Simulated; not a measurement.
# Lu2Si2Al, r2SCAN with spin-orbit coupling: a self-consistent calculation at fixed positions

Program: an electronic-structure code (development build), plane waves with its own PAW datasets. The cell is strained, with displaced atoms. It was generated, and needn't be a real material.

## Input

Lengths are in Å, energies in eV and positions fractional. Keys for the starting density, mixing and convergence are left out.

```yaml
crystal:
  lattice:
    - [-0.037526, -0.012462, 4.017942]
    - [4.336109, -2.880896, 1.978321]
    - [4.304389, 2.77797, -2.057256]
  atoms:
    - { symbol: Lu, position: [0.489219, 0.709039, 0.729839] }
    - { symbol: Lu, position: [0.357959, 0.294352, 0.220491] }
    - { symbol: Si, position: [0.777042, 0.702424, 0.327939] }
    - { symbol: Si, position: [0.220098, 0.291719, 0.616052] }
    - { symbol: Al, position: [0.038172, 0.965604, 0.993878] }
kpoints:
  mp_grid: { grid: [6, 4, 4], shift: [0.5, 0.0, 0.0] }
magnetization:
  noncollinear: true
  spin_orbit: true
scf:
  occupations: { method: fermi_dirac, width: 0.0286 }
hamiltonian:
  pseudopotentials: { kind: paw_fr }
  xc: r2scan
basis:
  ecutwfc: 500
```

## Result

- Free energy: -31257.0456 eV per cell, -6251.4091 eV per atom (its zero depends on the PAW datasets)
- Energy extrapolated to zero smearing: -31257.0423 eV per cell
- Valence electrons: 61
- k-points at the start of the run: 48
- Spin: spinor wavefunctions, with every site's spin moment under 0.01 μB

Electrons near each atom are the smooth valence density's integral over a sphere (radii in Å: Lu 1.40, Si 1.40, Al 1.40). The spheres may overlap, only waves up to 11 Å⁻¹ are summed, and the values aren't ionic charges.

| Atom | Electrons |
|---|---|
| Lu 1 | 22.94 |
| Lu 2 | 23.02 |
| Si 3 | 3.73 |
| Si 4 | 3.74 |
| Al 5 | 2.15 |

Long-wave Fourier components of the smooth valence density, as its integral over the cell times exp(-iG·r), in electrons:

| h k l | d, Å | Re | Im |
|---|---|---|---|
| 0 1 0 | 4.779 | -10.9 | 0.45 |
| 0 0 1 | 4.674 | -0.20 | -0.28 |
| 0 1 1 | 4.319 | -33.8 | -4.57 |
| 1 0 -1 | 3.669 | 11.4 | 4.80 |
| 1 1 0 | 3.617 | -7.35 | -2.57 |
| 1 1 -1 | 3.283 | -31.4 | -11.5 |
| 1 0 0 | 3.263 | -28.0 | -15.5 |
| 0 1 -1 | 2.822 | 30.5 | -4.96 |
| 1 -1 -1 | 2.641 | 23.6 | 8.21 |
| 1 0 -2 | 2.615 | 30.3 | 4.37 |
| 1 2 0 | 2.612 | 28.7 | 13.8 |
| 0 2 1 | 2.590 | 15.2 | 2.08 |
| 1 1 1 | 2.568 | 25.6 | 18.0 |
| 0 1 2 | 2.540 | 5.29 | 1.53 |

This state isn't known to be the ground state.
